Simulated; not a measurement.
# Cs2I6Cu2, HSE06: a self-consistent calculation at fixed positions

Program: an electronic-structure code (development build), plane waves with its own PAW datasets. The cell is a known structure type with other elements put in, at an estimated volume. It was generated, and needn't be a real material.

## Input

Lengths are in Å, energies in eV and positions fractional. Keys for the starting density, mixing and convergence are left out.

```yaml
crystal:
  lattice:
    - [8.178908, 0.0, 0.0]
    - [-4.089454, 7.083144, 0.0]
    - [0.0, 0.0, 6.948576]
  atoms:
    - { symbol: Cs, position: [0.3333, 0.6667, 0.75] }
    - { symbol: Cs, position: [0.6666, 0.3333, 0.25] }
    - { symbol: I, position: [0.1653, 0.8347, 0.25] }
    - { symbol: I, position: [0.3306, 0.1653, 0.75] }
    - { symbol: I, position: [0.1653, 0.3306, 0.25] }
    - { symbol: I, position: [0.8347, 0.1653, 0.75] }
    - { symbol: I, position: [0.6694, 0.8347, 0.25] }
    - { symbol: I, position: [0.8347, 0.6694, 0.75] }
    - { symbol: Cu, position: [0.0, 0.0, 0.0] }
    - { symbol: Cu, position: [0.0, 0.0, 0.5] }
kpoints:
  mp_grid: { grid: [2, 2, 2], shift: [0, 0, 0] }
magnetization:
  spin_polarized: false
scf:
  occupations: { method: fermi_dirac, width: 0.0299 }
hamiltonian:
  pseudopotentials: { kind: paw }
  xc: hse06
basis:
  ecutwfc: 420
```

## Result

The hybrid ran on the mesh above. Its free energy and density were then corrected to a 3×3×3 mesh, by adding the change that a PBE run showed between the two meshes.

- Free energy: -69711.7473 eV per cell, -6971.1747 eV per atom (its zero depends on the PAW datasets)
- Valence electrons: 158
- k-points at the start of the run: 6
- Spin: not polarised

Electrons near each atom are the smooth valence density's integral over a sphere (radii in Å: Cs 1.40, I 1.40, Cu 1.40). The spheres may overlap, only waves up to 11 Å⁻¹ are summed, and the values aren't ionic charges.

| Atom | Electrons |
|---|---|
| Cs 1 | 6.67 |
| Cs 2 | 6.67 |
| I 3 | 15.04 |
| I 4 | 15.04 |
| I 5 | 15.04 |
| I 6 | 15.04 |
| I 7 | 15.04 |
| I 8 | 15.04 |
| Cu 9 | 18.08 |
| Cu 10 | 18.08 |

Long-wave Fourier components of the smooth valence density, as its integral over the cell times exp(-iG·r), in electrons:

| h k l | d, Å | Re | Im |
|---|---|---|---|
| 0 1 0 | 7.083 | 45.0 | 0.00 |
| 1 0 0 | 7.083 | 45.0 | 0.00 |
| 1 -1 0 | 7.083 | 45.0 | 0.00 |
| 0 1 1 | 4.960 | 13.5 | 0.00 |
| 0 1 -1 | 4.960 | -13.5 | 0.00 |
| 1 0 1 | 4.960 | -13.5 | 0.00 |
| 1 0 -1 | 4.960 | 13.5 | 0.00 |
| 1 -1 1 | 4.960 | 13.5 | 0.00 |
| 1 -1 -1 | 4.960 | -13.5 | 0.00 |
| 1 1 0 | 4.090 | 16.6 | 0.00 |
| 1 -2 0 | 4.090 | 16.6 | 0.00 |
| 2 -1 0 | 4.090 | 16.6 | 0.01 |
| 0 2 0 | 3.542 | -7.45 | 0.00 |
| 2 0 0 | 3.542 | -7.44 | 0.00 |

This state isn't known to be the ground state.
